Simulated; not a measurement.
# PtSe2, a composed functional: a self-consistent calculation at fixed positions

Program: an electronic-structure code (development build), plane waves with its own PAW datasets. The cell is a known structure type with other elements put in, then strained and with its atoms displaced. It was generated, and needn't be a real material.

## Input

Lengths are in Å, energies in eV and positions fractional. Keys for the starting density, mixing and convergence are left out.

```yaml
crystal:
  lattice:
    - [3.476029, -0.081239, -0.028468]
    - [-1.80837, 3.087543, 0.013759]
    - [-1.813397, 1.05526, 6.236985]
  atoms:
    - { symbol: Pt, position: [0.368574, 0.673847, 0.005543] }
    - { symbol: Se, position: [0.567021, 0.410481, 0.729039] }
    - { symbol: Se, position: [0.737354, 0.219771, 0.263642] }
kpoints:
  mp_grid: { grid: [6, 6, 3], shift: [0.5, 0.0, 0.5] }
magnetization:
  spin_polarized: false
scf:
  occupations: { method: cold, width: 0.2397 }
  lower_state_search: "off"
hamiltonian:
  pseudopotentials: { kind: paw }
  xc:
    exchange: { pbe: { weight: 1.0, kappa: 1.1, mu: 0.219 } }
    correlation: { pbe: { weight: 1.0, beta: 0.0788 } }
basis:
  ecutwfc: 420
```

## Result

- Free energy: -23459.9948 eV per cell, -7819.9983 eV per atom (its zero depends on the PAW datasets)
- Energy extrapolated to zero smearing: -23459.9886 eV per cell
- Valence electrons: 50
- k-points at the start of the run: 54
- Spin: not polarised

Electrons near each atom are the smooth valence density's integral over a sphere (radii in Å: Pt 1.40, Se 1.40). The spheres may overlap, only waves up to 11 Å⁻¹ are summed, and the values aren't ionic charges.

| Atom | Electrons |
|---|---|
| Pt 1 | 16.95 |
| Se 2 | 14.83 |
| Se 3 | 14.90 |

Long-wave Fourier components of the smooth valence density, as its integral over the cell times exp(-iG·r), in electrons:

| h k l | d, Å | Re | Im |
|---|---|---|---|
| 0 0 1 | 6.222 | 12.7 | -0.61 |
| 0 0 2 | 3.111 | -10.4 | -1.80 |
| 1 -1 -1 | 3.045 | -14.1 | -5.54 |
| 0 1 0 | 3.005 | -12.1 | -6.77 |
| 1 0 0 | 2.915 | -17.6 | 7.18 |
| 1 -1 0 | 2.912 | -8.20 | 2.24 |
| 0 1 1 | 2.894 | -8.20 | 0.25 |
| 1 0 -1 | 2.832 | -11.4 | -0.60 |
| 1 -1 -2 | 2.587 | 2.89 | 18.3 |
| 0 1 -1 | 2.551 | 0.81 | 19.3 |
| 1 0 1 | 2.482 | 0.55 | -15.3 |
| 1 -1 1 | 2.359 | 6.07 | 22.6 |
| 0 1 2 | 2.358 | 2.74 | 23.2 |
| 1 0 -2 | 2.335 | 4.12 | -20.7 |

This state isn't known to be the ground state.
